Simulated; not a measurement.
# Ca2Ru2F12, PBEsol: a self-consistent calculation at fixed positions

Program: an electronic-structure code (development build), plane waves with its own PAW datasets. The cell is a known structure type with other elements put in, at an estimated volume. It was generated, and needn't be a real material.

## Input

Lengths are in Å, energies in eV and positions fractional. Keys for the starting density, mixing and convergence are left out.

```yaml
crystal:
  lattice:
    - [5.06313, 0.0, 0.0]
    - [0.0, 5.06313, 0.0]
    - [0.0, 0.0, 7.408392]
  atoms:
    - { symbol: Ca, position: [0.0, 0.0, 0.5] }
    - { symbol: Ca, position: [0.0, 0.0, 0.0] }
    - { symbol: Ru, position: [0.5, 0.5, 0.75] }
    - { symbol: Ru, position: [0.5, 0.5, 0.25] }
    - { symbol: F, position: [0.2103, 0.255, 0.3184] }
    - { symbol: F, position: [0.745, 0.2103, 0.8184] }
    - { symbol: F, position: [0.7897, 0.745, 0.3184] }
    - { symbol: F, position: [0.255, 0.7897, 0.8184] }
    - { symbol: F, position: [0.7897, 0.745, 0.6816] }
    - { symbol: F, position: [0.255, 0.7897, 0.1816] }
    - { symbol: F, position: [0.2103, 0.255, 0.6816] }
    - { symbol: F, position: [0.745, 0.2103, 0.1816] }
    - { symbol: F, position: [0.344, 0.6769, 0.5] }
    - { symbol: F, position: [0.3231, 0.344, 0.0] }
    - { symbol: F, position: [0.656, 0.3231, 0.5] }
    - { symbol: F, position: [0.6769, 0.656, 0.0] }
kpoints:
  mp_grid: { grid: [4, 4, 3], shift: [0.0, 0.0, 0.5] }
magnetization:
  spin_polarized: false
scf:
  occupations: { method: gaussian, width: 0.0841 }
  lower_state_search: "off"
hamiltonian:
  pseudopotentials: { kind: paw }
  xc: pbesol
basis:
  ecutwfc: 420
```

## Result

- Free energy: -24827.9032 eV per cell, -1551.7439 eV per atom (its zero depends on the PAW datasets)
- Energy extrapolated to zero smearing: -24827.8816 eV per cell
- Valence electrons: 136
- k-points at the start of the run: 12
- Spin: not polarised

Electrons near each atom are the smooth valence density's integral over a sphere (radii in Å: Ca 1.40, Ru 1.40, F 0.96). The spheres may overlap, only waves up to 11 Å⁻¹ are summed, and the values aren't ionic charges.

| Atom | Electrons |
|---|---|
| Ca 1 | 8.71 |
| Ca 2 | 8.71 |
| Ru 3 | 15.11 |
| Ru 4 | 15.11 |
| F 5 | 6.71 |
| F 6 | 6.71 |
| F 7 | 6.71 |
| F 8 | 6.71 |
| F 9 | 6.71 |
| F 10 | 6.71 |
| F 11 | 6.71 |
| F 12 | 6.71 |
| F 13 | 6.64 |
| F 14 | 6.64 |
| F 15 | 6.64 |
| F 16 | 6.64 |

Long-wave Fourier components of the smooth valence density, as its integral over the cell times exp(-iG·r), in electrons:

| h k l | d, Å | Re | Im |
|---|---|---|---|
| 0 1 0 | 5.063 | -17.5 | 0.00 |
| 1 0 0 | 5.063 | -17.5 | 0.00 |
| 0 1 1 | 4.180 | 1.50 | 0.00 |
| 0 1 -1 | 4.180 | 1.50 | 0.00 |
| 1 0 1 | 4.180 | -1.50 | 0.00 |
| 1 0 -1 | 4.180 | -1.50 | 0.00 |
| 0 0 2 | 3.704 | -16.3 | 0.00 |
| 1 1 0 | 3.580 | 39.4 | 0.00 |
| 1 -1 0 | 3.580 | 39.4 | 0.00 |
| 1 1 1 | 3.224 | 1.63 | 0.00 |
| 1 1 -1 | 3.224 | 1.63 | 0.00 |
| 1 -1 1 | 3.224 | -1.63 | 0.00 |
| 1 -1 -1 | 3.224 | -1.63 | 0.00 |
| 0 1 2 | 2.990 | 16.1 | 0.00 |

This state isn't known to be the ground state.
